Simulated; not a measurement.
# AgNMn3, a composed functional: a self-consistent calculation at fixed positions

Program: an electronic-structure code (development build), plane waves with its own PAW datasets. The cell is strained, with displaced atoms. It was generated, and needn't be a real material.

## Input

Lengths are in Å, energies in eV and positions fractional. Keys for the starting density, mixing and convergence are left out.

```yaml
crystal:
  lattice:
    - [4.094611, -0.046132, 0.063772]
    - [-0.046132, 4.049807, -0.04175]
    - [0.063772, -0.04175, 3.994574]
  atoms:
    - { symbol: Ag, position: [0.976796, 0.069939, 0.963362] }
    - { symbol: "N", position: [0.458182, 0.551738, 0.517434] }
    - { symbol: Mn, position: [0.01979, 0.507464, 0.561602] }
    - { symbol: Mn, position: [0.471076, 0.012224, 0.546637] }
    - { symbol: Mn, position: [0.508581, 0.504366, 0.946098] }
kpoints:
  mp_grid: { grid: [3, 3, 3], shift: [0, 0, 0] }
magnetization:
  spin_polarized: false
scf:
  occupations: { method: fermi_dirac }
hamiltonian:
  pseudopotentials: { kind: paw }
  xc:
    exchange: pbe
    correlation: pbe
    exx: [{ coeff: 0.284, omega: 0.948 }, { coeff: 0.035 }]
basis:
  ecutwfc: 420
```

## Result

The hybrid ran on the mesh above. Its free energy and density were then corrected to a 5×5×5 mesh, by adding the change that a PBE run showed between the two meshes.

- Free energy: -19664.7150 eV per cell, -3932.9430 eV per atom (its zero depends on the PAW datasets)
- Valence electrons: 69
- k-points at the start of the run: 14
- Spin: not polarised

Electrons near each atom are the smooth valence density's integral over a sphere (radii in Å: Ag 1.40, N 1.02, Mn 1.40). The spheres may overlap, only waves up to 11 Å⁻¹ are summed, and the values aren't ionic charges.

| Atom | Electrons |
|---|---|
| Ag 1 | 18.29 |
| N 2 | 5.18 |
| Mn 3 | 14.93 |
| Mn 4 | 14.79 |
| Mn 5 | 15.07 |

Long-wave Fourier components of the smooth valence density, as its integral over the cell times exp(-iG·r), in electrons:

| h k l | d, Å | Re | Im |
|---|---|---|---|
| 1 0 0 | 4.092 | -0.89 | -1.91 |
| 0 1 0 | 4.048 | -2.22 | -5.16 |
| 0 0 1 | 3.993 | -0.63 | 15.9 |
| 1 -1 0 | 2.910 | 3.11 | 6.59 |
| 1 0 1 | 2.903 | 6.11 | 6.01 |
| 0 1 -1 | 2.872 | 2.89 | -3.42 |
| 1 1 0 | 2.847 | 4.88 | -3.86 |
| 0 1 1 | 2.814 | 4.87 | -7.55 |
| 1 0 -1 | 2.814 | 4.95 | 6.02 |
| 1 -1 1 | 2.394 | 29.7 | 4.72 |
| 1 1 1 | 2.326 | 31.4 | -4.14 |
| 1 -1 -1 | 2.312 | 30.7 | 5.75 |
| 1 1 -1 | 2.310 | 30.0 | -3.48 |
| 2 0 0 | 2.046 | 32.3 | 3.51 |

This state isn't known to be the ground state.
